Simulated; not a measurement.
# BaO3, PBE: a self-consistent calculation at fixed positions

Program: an electronic-structure code (development build), plane waves with its own PAW datasets. The cell is a crystal's, with a point defect. It was generated, and needn't be a real material.

## Input

Lengths are in Å, energies in eV and positions fractional. Keys for the starting density, mixing and convergence are left out.

```yaml
crystal:
  lattice:
    - [4.685066, 0.002685, 0.149901]
    - [0.002685, 4.70621, 0.132651]
    - [0.149901, 0.132651, 4.418661]
  atoms:
    - { symbol: Ba, position: [0.010475, 0.014918, 0.990181] }
    - { symbol: O, position: [0.489062, 0.499271, 0.992172] }
    - { symbol: O, position: [0.00764, 0.491497, 0.492329] }
    - { symbol: O, position: [0.503452, 0.014751, 0.469395] }
kpoints:
  mp_grid: { grid: [4, 4, 4], shift: [0.5, 0.0, 0.0] }
magnetization:
  spin_polarized: false
scf:
  occupations: { method: fermi_dirac }
  lower_state_search: "off"
hamiltonian:
  pseudopotentials: { kind: paw }
  xc: pbe
basis:
  ecutwfc: 420
```

## Result

- Free energy: -7643.3271 eV per cell, -1910.8318 eV per atom (its zero depends on the PAW datasets)
- Energy extrapolated to zero smearing: -7643.1401 eV per cell
- Valence electrons: 28
- k-points at the start of the run: 32
- Spin: not polarised

Electrons near each atom are the smooth valence density's integral over a sphere (radii in Å: Ba 1.40, O 0.95). The spheres may overlap, only waves up to 11 Å⁻¹ are summed, and the values aren't ionic charges.

| Atom | Electrons |
|---|---|
| Ba 1 | 7.24 |
| O 2 | 5.17 |
| O 3 | 5.20 |
| O 4 | 5.20 |

Long-wave Fourier components of the smooth valence density, as its integral over the cell times exp(-iG·r), in electrons:

| h k l | d, Å | Re | Im |
|---|---|---|---|
| 0 1 0 | 4.700 | 0.57 | -1.38 |
| 1 0 0 | 4.677 | 0.59 | -0.91 |
| 0 0 1 | 4.406 | 0.42 | -0.66 |
| 1 -1 0 | 3.318 | -0.59 | 0.56 |
| 1 0 1 | 3.318 | -0.58 | 0.23 |
| 1 1 0 | 3.312 | -0.66 | 0.20 |
| 0 1 1 | 3.312 | -0.55 | -0.38 |
| 0 1 -1 | 3.125 | -0.67 | 0.92 |
| 1 0 -1 | 3.107 | -0.94 | -1.07 |
| 1 1 1 | 2.767 | 15.1 | 0.76 |
| 1 -1 1 | 2.658 | 14.3 | 1.51 |
| 1 -1 -1 | 2.643 | 14.4 | -1.10 |
| 1 1 -1 | 2.543 | 13.5 | -1.73 |
| 0 2 0 | 2.350 | 12.3 | -0.62 |

This state isn't known to be the ground state.
